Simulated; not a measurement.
# GeBaAg2S4, r2SCAN0: a self-consistent calculation at fixed positions

Program: an electronic-structure code (development build), plane waves with its own PAW datasets. The cell is a known structure type with other elements put in, at an estimated volume. It was generated, and needn't be a real material.

## Input

Lengths are in Å, energies in eV and positions fractional. Keys for the starting density, mixing and convergence are left out.

```yaml
crystal:
  lattice:
    - [-3.446115, 3.546208, 4.029582]
    - [3.446115, -3.546208, 4.029582]
    - [3.446115, 3.546208, -4.029582]
  atoms:
    - { symbol: Ge, position: [0.5, 0.5, 0.0] }
    - { symbol: Ba, position: [0.0, 0.0, 0.0] }
    - { symbol: Ag, position: [0.7092, 0.2092, 0.5] }
    - { symbol: Ag, position: [0.2908, 0.7908, 0.5] }
    - { symbol: S, position: [0.85125, 0.85325, 0.384] }
    - { symbol: S, position: [0.46925, 0.46725, 0.616] }
    - { symbol: S, position: [0.14875, 0.53275, 0.002] }
    - { symbol: S, position: [0.53075, 0.14675, 0.998] }
kpoints:
  mp_grid: { grid: [2, 2, 2], shift: [0, 0, 0] }
magnetization:
  spin_polarized: false
scf:
  occupations: { method: fermi_dirac, width: 0.0215 }
hamiltonian:
  pseudopotentials: { kind: paw }
  xc: r2scan0
basis:
  ecutwfc: 500
```

## Result

The hybrid ran on the mesh above. Its free energy and density were then corrected to a 4×4×4 mesh, by adding the change that an r2SCAN run showed between the two meshes.

- Free energy: -29103.3667 eV per cell, -3637.9208 eV per atom (its zero depends on the PAW datasets)
- Valence electrons: 86
- k-points at the start of the run: 5
- Spin: not polarised

Electrons near each atom are the smooth valence density's integral over a sphere (radii in Å: Ge 1.40, Ba 1.40, Ag 1.40, S 1.32). The spheres may overlap, only waves up to 11 Å⁻¹ are summed, and the values aren't ionic charges.

| Atom | Electrons |
|---|---|
| Ge 1 | 13.07 |
| Ba 2 | 7.29 |
| Ag 3 | 17.99 |
| Ag 4 | 17.99 |
| S 5 | 5.35 |
| S 6 | 5.35 |
| S 7 | 5.35 |
| S 8 | 5.35 |

Long-wave Fourier components of the smooth valence density, as the integral over the cell of the density times exp(-iG·r), in electrons:

| h k l | d, Å | Re | Im |
|---|---|---|---|
| 0 1 -1 | 5.324 | -17.3 | 0.00 |
| 1 0 0 | 5.324 | -17.3 | 0.00 |
| 0 1 0 | 5.238 | -0.52 | 0.00 |
| 1 0 -1 | 5.238 | -0.52 | 0.00 |
| 0 0 1 | 4.943 | -12.0 | 0.00 |
| 1 -1 0 | 4.943 | -12.0 | 0.00 |
| 1 1 -1 | 4.030 | -16.5 | 0.00 |
| 1 -1 1 | 3.546 | 33.0 | 0.00 |
| 1 -1 -1 | 3.446 | 32.3 | 0.00 |
| 1 1 0 | 3.123 | 35.4 | 8.92 |
| 1 1 -2 | 3.123 | 35.4 | 8.92 |
| 0 2 -1 | 3.123 | 35.4 | -8.92 |
| 2 0 -1 | 3.123 | 35.4 | -8.92 |
| 0 1 -2 | 2.937 | 1.61 | -5.56 |

This state isn't known to be the ground state.
